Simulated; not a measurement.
# F5PdZn, PBEsol: a self-consistent calculation at fixed positions

Program: an electronic-structure code (development build), plane waves with its own PAW datasets. The cell is a crystal's, with a point defect. It was generated, and needn't be a real material.

## Input

Lengths are in Å, energies in eV and positions fractional. Keys for the starting density, mixing and convergence are left out.

```yaml
crystal:
  lattice:
    - [2.496137, 4.322348, -0.009962]
    - [-2.483691, 4.315163, -0.012101]
    - [-0.002177, -2.890913, 4.595784]
  atoms:
    - { symbol: F, position: [0.236328, 0.632518, 0.78138] }
    - { symbol: F, position: [0.908078, 0.248192, 0.777214] }
    - { symbol: F, position: [0.623387, 0.906738, 0.774718] }
    - { symbol: F, position: [0.756407, 0.383832, 0.226236] }
    - { symbol: F, position: [0.373291, 0.096027, 0.222156] }
    - { symbol: Pd, position: [0.002083, 0.002091, 0.009133] }
    - { symbol: Zn, position: [0.49729, 0.497838, 0.495595] }
kpoints:
  mp_grid: { grid: [5, 5, 4], shift: [0.5, 0.0, 0.5] }
magnetization:
  spin_polarized: false
scf:
  occupations: { method: fermi_dirac }
  lower_state_search: "off"
hamiltonian:
  pseudopotentials: { kind: paw }
  xc: pbesol
basis:
  ecutwfc: 420
```

## Result

- Free energy: -14185.4058 eV per cell, -2026.4865 eV per atom (its zero depends on the PAW datasets)
- Energy extrapolated to zero smearing: -14185.3441 eV per cell
- Valence electrons: 65
- k-points at the start of the run: 50
- Spin: not polarised

Electrons near each atom are the smooth valence density's integral over a sphere (radii in Å: F 0.96, Pd 1.40, Zn 1.40). The spheres may overlap, only waves up to 11 Å⁻¹ are summed, and the values aren't ionic charges.

| Atom | Electrons |
|---|---|
| F 1 | 6.73 |
| F 2 | 6.70 |
| F 3 | 6.71 |
| F 4 | 6.73 |
| F 5 | 6.74 |
| Pd 6 | 18.45 |
| Zn 7 | 11.07 |

Long-wave Fourier components of the smooth valence density, as its integral over the cell times exp(-iG·r), in electrons:

| h k l | d, Å | Re | Im |
|---|---|---|---|
| 0 0 1 | 4.588 | 9.91 | 5.20 |
| 1 1 -1 | 4.127 | 10.7 | -3.90 |
| 1 0 0 | 4.119 | 1.46 | 3.02 |
| 0 1 0 | 4.108 | 5.79 | -6.17 |
| 1 0 -1 | 3.662 | 21.3 | -4.45 |
| 0 1 -1 | 3.658 | 31.1 | -0.91 |
| 1 1 0 | 3.650 | 21.3 | -5.28 |
| 1 1 -2 | 2.698 | 20.5 | 3.62 |
| 1 0 1 | 2.689 | 18.1 | 4.11 |
| 0 1 1 | 2.685 | 10.7 | -0.58 |
| 2 1 -1 | 2.496 | 4.69 | -4.49 |
| 1 -1 0 | 2.490 | 5.69 | 3.51 |
| 1 2 -1 | 2.489 | 6.35 | 4.05 |
| 1 0 -2 | 2.324 | 3.53 | -2.74 |

This state isn't known to be the ground state.
